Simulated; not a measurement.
# Co4Cr4P4, PBE: a self-consistent calculation at fixed positions

Program: an electronic-structure code (development build), plane waves with its own PAW datasets. The cell is a known structure type with other elements put in, then strained and with its atoms displaced. It was generated, and needn't be a real material.

## Input

Lengths are in Å, energies in eV and positions fractional. Keys for the starting density, mixing and convergence are left out.

```yaml
crystal:
  lattice:
    - [5.785911, 0.080241, -0.088538]
    - [0.049096, 3.657734, 0.005873]
    - [-0.101061, 0.010957, 6.944447]
  atoms:
    - { symbol: Co, position: [0.157627, 0.246386, 0.538221] }
    - { symbol: Co, position: [0.347816, 0.766193, 0.046788] }
    - { symbol: Co, position: [0.630862, 0.250315, 0.91455] }
    - { symbol: Co, position: [0.885444, 0.751207, 0.457584] }
    - { symbol: Cr, position: [0.037481, 0.195803, 0.163388] }
    - { symbol: Cr, position: [0.480027, 0.77211, 0.668854] }
    - { symbol: Cr, position: [0.510539, 0.223993, 0.33827] }
    - { symbol: Cr, position: [0.96473, 0.718299, 0.83044] }
    - { symbol: P, position: [0.783536, 0.292315, 0.638292] }
    - { symbol: P, position: [0.728462, 0.733242, 0.098873] }
    - { symbol: P, position: [0.276875, 0.25126, 0.909829] }
    - { symbol: P, position: [0.226509, 0.745387, 0.407373] }
kpoints:
  mp_grid: { grid: [3, 5, 3], shift: [0.5, 0.0, 0.0] }
magnetization:
  spin_polarized: false
scf:
  occupations: { method: fermi_dirac }
  lower_state_search: "off"
hamiltonian:
  pseudopotentials: { kind: paw }
  xc: pbe
total_charge: 1
basis:
  ecutwfc: 420
```

## Result

- Free energy: -37057.6534 eV per cell, -3088.1378 eV per atom (its zero depends on the PAW datasets)
- Energy extrapolated to zero smearing: -37057.3872 eV per cell
- Valence electrons: 143
- k-points at the start of the run: 23
- Spin: not polarised

Electrons near each atom are the smooth valence density's integral over a sphere (radii in Å: Co 1.39, Cr 1.40, P 1.39). The spheres may overlap, only waves up to 11 Å⁻¹ are summed, and the values aren't ionic charges.

| Atom | Electrons |
|---|---|
| Co 1 | 17.48 |
| Co 2 | 17.47 |
| Co 3 | 17.53 |
| Co 4 | 17.31 |
| Cr 5 | 13.37 |
| Cr 6 | 13.41 |
| Cr 7 | 13.19 |
| Cr 8 | 13.52 |
| P 9 | 5.24 |
| P 10 | 4.94 |
| P 11 | 5.60 |
| P 12 | 5.74 |

Long-wave Fourier components of the smooth valence density, as its integral over the cell times exp(-iG·r), in electrons:

| h k l | d, Å | Re | Im |
|---|---|---|---|
| 0 0 1 | 6.942 | -1.36 | 4.39 |
| 1 0 0 | 5.782 | 0.37 | -5.02 |
| 1 0 -1 | 4.510 | -7.27 | 4.48 |
| 1 0 1 | 4.379 | -20.6 | -2.40 |
| 0 1 0 | 3.657 | 5.39 | 0.47 |
| 0 0 2 | 3.471 | 23.7 | 4.86 |
| 0 1 1 | 3.240 | -10.8 | -4.39 |
| 0 1 -1 | 3.230 | 11.5 | 6.36 |
| 1 1 0 | 3.130 | -4.07 | 1.20 |
| 1 -1 0 | 3.053 | -0.42 | -7.48 |
| 1 0 -2 | 3.016 | 25.7 | -4.57 |
| 1 0 2 | 2.938 | -17.8 | -10.1 |
| 2 0 0 | 2.891 | 19.8 | 1.42 |
| 1 1 -1 | 2.867 | 30.2 | -2.08 |

This state isn't known to be the ground state.
